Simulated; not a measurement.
# Ba2AuCl3, r2SCAN with spin-orbit coupling: a self-consistent calculation at fixed positions

Program: an electronic-structure code (development build), plane waves with its own PAW datasets. The cell is a crystal's, with a point defect. It was generated, and needn't be a real material.

## Input

Lengths are in Å, energies in eV and positions fractional. Keys for the starting density, mixing and convergence are left out.

```yaml
crystal:
  lattice:
    - [7.274273, 0.029936, 0.087515]
    - [0.029936, 7.031149, 0.05765]
    - [0.05522, 0.036376, 4.436744]
  atoms:
    - { symbol: Ba, position: [0.998391, 0.471184, 0.515398] }
    - { symbol: Ba, position: [0.521741, 0.9844, 0.530997] }
    - { symbol: Au, position: [0.992871, 0.993044, 0.040716] }
    - { symbol: Cl, position: [0.218143, 0.230881, 0.983126] }
    - { symbol: Cl, position: [0.752702, 0.191784, 0.006994] }
    - { symbol: Cl, position: [0.788024, 0.764606, 0.005957] }
kpoints:
  mp_grid: { grid: [3, 3, 4], shift: [0.0, 0.0, 0.0] }
magnetization:
  noncollinear: true
  spin_orbit: true
scf:
  occupations: { method: cold, width: 0.2268 }
hamiltonian:
  pseudopotentials: { kind: paw_fr }
  xc: r2scan
total_charge: 2
basis:
  ecutwfc: 500
```

## Result

- Free energy: -28311.5267 eV per cell, -4718.5878 eV per atom (its zero depends on the PAW datasets)
- Energy extrapolated to zero smearing: -28311.5267 eV per cell
- Valence electrons: 58
- k-points at the start of the run: 19
- Spin: spinor wavefunctions, with every site's spin moment under 0.01 μB

Electrons near each atom are the smooth valence density's integral over a sphere (radii in Å: Ba 1.40, Au 1.40, Cl 1.28). The spheres may overlap, only waves up to 11 Å⁻¹ are summed, and the values aren't ionic charges.

| Atom | Electrons |
|---|---|
| Ba 1 | 7.20 |
| Ba 2 | 7.20 |
| Au 3 | 18.05 |
| Cl 4 | 6.23 |
| Cl 5 | 6.37 |
| Cl 6 | 6.33 |

Long-wave Fourier components of the smooth valence density, as its integral over the cell times exp(-iG·r), in electrons:

| h k l | d, Å | Re | Im |
|---|---|---|---|
| 1 0 0 | 7.272 | 20.2 | 8.21 |
| 0 1 0 | 7.030 | 20.9 | -5.77 |
| 1 1 0 | 5.075 | -2.00 | 2.44 |
| 1 -1 0 | 5.034 | 9.33 | 4.08 |
| 0 0 1 | 4.435 | 18.9 | -2.04 |
| 1 0 1 | 3.828 | 16.2 | 0.57 |
| 0 1 1 | 3.779 | 16.5 | -6.27 |
| 1 0 -1 | 3.746 | 14.3 | 8.26 |
| 0 1 -1 | 3.724 | 15.1 | -0.19 |
| 2 0 0 | 3.636 | 10.0 | 0.34 |
| 0 2 0 | 3.515 | 10.0 | 0.61 |
| 1 1 1 | 3.388 | 17.4 | -1.72 |
| 1 -1 1 | 3.337 | 24.0 | -4.38 |
| 1 -1 -1 | 3.319 | 24.4 | 3.46 |

This state isn't known to be the ground state.
